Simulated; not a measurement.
# Cu4PbCe, a composed functional: a self-consistent calculation at fixed positions

Program: an electronic-structure code (development build), plane waves with its own PAW datasets. The cell is a known structure type with other elements put in, at an estimated volume. It was generated, and needn't be a real material.

## Input

Lengths are in Å, energies in eV and positions fractional. Keys for the starting density, mixing and convergence are left out.

```yaml
crystal:
  lattice:
    - [0.0, 3.76583, 3.76583]
    - [3.76583, 0.0, 3.76583]
    - [3.76583, 3.76583, 0.0]
  atoms:
    - { symbol: Cu, position: [0.37423, 0.37423, 0.37423] }
    - { symbol: Cu, position: [0.87731, 0.37423, 0.37423] }
    - { symbol: Cu, position: [0.37423, 0.37423, 0.87731] }
    - { symbol: Cu, position: [0.37423, 0.87731, 0.37423] }
    - { symbol: Pb, position: [0.0, 0.0, 0.0] }
    - { symbol: Ce, position: [0.75, 0.75, 0.75] }
kpoints:
  mp_grid: { grid: [4, 4, 4], shift: [0.0, 0.0, 0.0] }
magnetization:
  spin_polarized: false
scf:
  occupations: { method: cold, width: 0.0825 }
  lower_state_search: standard
hamiltonian:
  pseudopotentials: { kind: paw }
  xc: { exchange: r2scan, correlation: pbesol }
basis:
  ecutwfc: 500
```

## Result

- Free energy: -45079.0318 eV per cell, -7513.1720 eV per atom (its zero depends on the PAW datasets)
- Energy extrapolated to zero smearing: -45079.0279 eV per cell
- Valence electrons: 102
- k-points at the start of the run: 8
- Spin: not polarised

Electrons near each atom are the smooth valence density's integral over a sphere (radii in Å: Cu 1.40, Pb 1.40, Ce 1.40). The spheres may overlap, only waves up to 11 Å⁻¹ are summed, and the values aren't ionic charges.

| Atom | Electrons |
|---|---|
| Cu 1 | 18.53 |
| Cu 2 | 18.53 |
| Cu 3 | 18.53 |
| Cu 4 | 18.53 |
| Pb 5 | 12.30 |
| Ce 6 | 9.53 |

Long-wave Fourier components of the smooth valence density, as its integral over the cell times exp(-iG·r), in electrons:

| h k l | d, Å | Re | Im |
|---|---|---|---|
| 1 1 1 | 4.348 | -13.0 | 16.5 |
| 0 0 1 | 4.348 | -13.0 | -16.5 |
| 0 1 0 | 4.348 | -13.0 | -16.5 |
| 1 0 0 | 4.348 | -13.0 | -16.5 |
| 0 1 1 | 3.766 | 2.35 | 0.00 |
| 1 0 1 | 3.766 | 2.35 | 0.00 |
| 1 1 0 | 3.766 | 2.35 | 0.00 |
| 1 1 2 | 2.663 | 10.2 | 0.00 |
| 1 2 1 | 2.663 | 10.2 | 0.00 |
| 1 -1 0 | 2.663 | 10.2 | 0.00 |
| 2 1 1 | 2.663 | 10.2 | 0.00 |
| 0 1 -1 | 2.663 | 10.2 | 0.00 |
| 1 0 -1 | 2.663 | 10.2 | 0.00 |
| 0 1 2 | 2.271 | 23.0 | -20.0 |

This state isn't known to be the ground state.
